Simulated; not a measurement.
# I6Cu4Cs2, PBE: a self-consistent calculation at fixed positions

Program: an electronic-structure code (development build), plane waves with its own PAW datasets. The cell is strained, with displaced atoms. It was generated, and needn't be a real material.

## Input

Lengths are in Å, energies in eV and positions fractional. Keys for the starting density, mixing and convergence are left out.

```yaml
crystal:
  lattice:
    - [5.186174, 6.581658, -0.081216]
    - [5.289137, -6.66393, 0.109513]
    - [-0.016356, 0.088089, -6.040073]
  atoms:
    - { symbol: I, position: [0.523226, 0.81704, 0.763792] }
    - { symbol: I, position: [0.324712, 0.150825, 0.193406] }
    - { symbol: I, position: [0.791788, 0.560409, 0.324621] }
    - { symbol: I, position: [0.149333, 0.370801, 0.808065] }
    - { symbol: I, position: [0.161898, 0.919826, 0.746311] }
    - { symbol: I, position: [0.846588, 0.130628, 0.244084] }
    - { symbol: Cu, position: [0.831045, 0.822013, 0.999442] }
    - { symbol: Cu, position: [0.16064, 0.166956, 0.538862] }
    - { symbol: Cu, position: [0.138379, 0.139268, 0.960636] }
    - { symbol: Cu, position: [0.854945, 0.846013, 0.478231] }
    - { symbol: Cs, position: [0.687297, 0.301333, 0.763521] }
    - { symbol: Cs, position: [0.344766, 0.619656, 0.325122] }
kpoints:
  mp_grid: { grid: [3, 2, 3], shift: [0.5, 0.5, 0.5] }
magnetization:
  spin_polarized: false
scf:
  occupations: { method: fermi_dirac }
  lower_state_search: "off"
hamiltonian:
  pseudopotentials: { kind: paw }
  xc: pbe
basis:
  ecutwfc: 420
```

## Result

- Free energy: -82922.2293 eV per cell, -6910.1858 eV per atom (its zero depends on the PAW datasets)
- Energy extrapolated to zero smearing: -82922.2290 eV per cell
- Valence electrons: 196
- k-points at the start of the run: 9
- Spin: not polarised

Electrons near each atom are the smooth valence density's integral over a sphere (radii in Å: I 1.40, Cu 1.40, Cs 1.40). The spheres may overlap, only waves up to 11 Å⁻¹ are summed, and the values aren't ionic charges.

| Atom | Electrons |
|---|---|
| I 1 | 15.11 |
| I 2 | 15.47 |
| I 3 | 15.12 |
| I 4 | 15.42 |
| I 5 | 15.25 |
| I 6 | 15.08 |
| Cu 7 | 18.03 |
| Cu 8 | 18.75 |
| Cu 9 | 19.70 |
| Cu 10 | 18.20 |
| Cs 11 | 6.68 |
| Cs 12 | 6.69 |

Long-wave Fourier components of the smooth valence density, as its integral over the cell times exp(-iG·r), in electrons:

| h k l | d, Å | Re | Im |
|---|---|---|---|
| 0 1 0 | 8.277 | 45.9 | -8.30 |
| 1 0 0 | 8.153 | 42.3 | -7.98 |
| 1 -1 0 | 6.620 | 69.8 | 1.86 |
| 0 0 1 | 6.038 | 2.89 | 8.35 |
| 1 1 0 | 5.237 | -32.2 | -28.3 |
| 0 1 -1 | 4.930 | 16.1 | -16.9 |
| 1 0 1 | 4.885 | 29.7 | -7.56 |
| 0 1 1 | 4.828 | -0.69 | 0.22 |
| 1 0 -1 | 4.821 | -31.4 | -8.08 |
| 1 -1 1 | 4.527 | -11.8 | 2.80 |
| 1 -1 -1 | 4.398 | 15.7 | 7.38 |
| 0 2 0 | 4.139 | -28.7 | -4.59 |
| 1 -2 0 | 4.090 | 29.7 | -1.74 |
| 2 0 0 | 4.077 | -47.4 | 1.25 |

This state isn't known to be the ground state.
